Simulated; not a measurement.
# Sb3TePd2, PBE: a self-consistent calculation at fixed positions

Program: an electronic-structure code (development build), plane waves with its own PAW datasets. The cell is a slab in vacuum. It was generated, and needn't be a real material.

## Input

Lengths are in Å, energies in eV and positions fractional. Keys for the starting density, mixing and convergence are left out.

```yaml
crystal:
  lattice:
    - [5.738645, 0.0, 0.0]
    - [-0.052413, -4.604547, 0.0]
    - [0.0, 0.0, 19.75273363]
  atoms:
    - { symbol: Sb, position: [0.078288, 0.503659, 0.57743573] }
    - { symbol: Sb, position: [0.324784, 0.576391, 0.4518064] }
    - { symbol: Sb, position: [0.862978, 0.502464, 0.45212732] }
    - { symbol: Te, position: [0.564133, 0.065031, 0.56966616] }
    - { symbol: Pd, position: [0.12207, 0.969729, 0.50373083] }
    - { symbol: Pd, position: [0.587336, 0.033634, 0.42256427] }
kpoints:
  mp_grid: { grid: [3, 4, 1], shift: [0.5, 0.0, 0.0] }
magnetization:
  spin_polarized: false
scf:
  occupations: { method: fermi_dirac }
hamiltonian:
  pseudopotentials: { kind: paw }
  xc: pbe
basis:
  ecutwfc: 420
```

## Result

- Free energy: -40376.8807 eV per cell, -6729.4801 eV per atom (its zero depends on the PAW datasets)
- Energy extrapolated to zero smearing: -40376.8016 eV per cell
- Valence electrons: 97
- k-points at the start of the run: 7
- Spin: not polarised

Electrons near each atom are the smooth valence density's integral over a sphere (radii in Å: Sb 1.40, Te 1.40, Pd 1.40). The spheres may overlap, only waves up to 11 Å⁻¹ are summed, and the values aren't ionic charges.

| Atom | Electrons |
|---|---|
| Sb 1 | 13.07 |
| Sb 2 | 13.32 |
| Sb 3 | 13.19 |
| Te 4 | 13.97 |
| Pd 5 | 17.48 |
| Pd 6 | 17.20 |

Long-wave Fourier components of the smooth valence density, as its integral over the cell times exp(-iG·r), in electrons:

| h k l | d, Å | Re | Im |
|---|---|---|---|
| 0 0 1 | 19.753 | -89.1 | -3.09 |
| 0 0 2 | 9.876 | 67.7 | 6.18 |
| 0 0 3 | 6.584 | -39.3 | -9.06 |
| 1 0 0 | 5.738 | -0.96 | -5.05 |
| 1 0 1 | 5.511 | 3.68 | 11.3 |
| 1 0 -1 | 5.511 | -4.44 | 0.01 |
| 1 0 2 | 4.962 | -2.90 | -16.8 |
| 1 0 -2 | 4.962 | 10.8 | 2.18 |
| 0 0 4 | 4.938 | 11.4 | 11.3 |
| 0 1 0 | 4.604 | 6.97 | 0.59 |
| 0 1 1 | 4.484 | -4.47 | -1.64 |
| 0 1 -1 | 4.484 | -8.56 | -0.59 |
| 1 0 3 | 4.326 | -1.02 | 19.7 |
| 1 0 -3 | 4.326 | -16.3 | -0.93 |

This state isn't known to be the ground state.
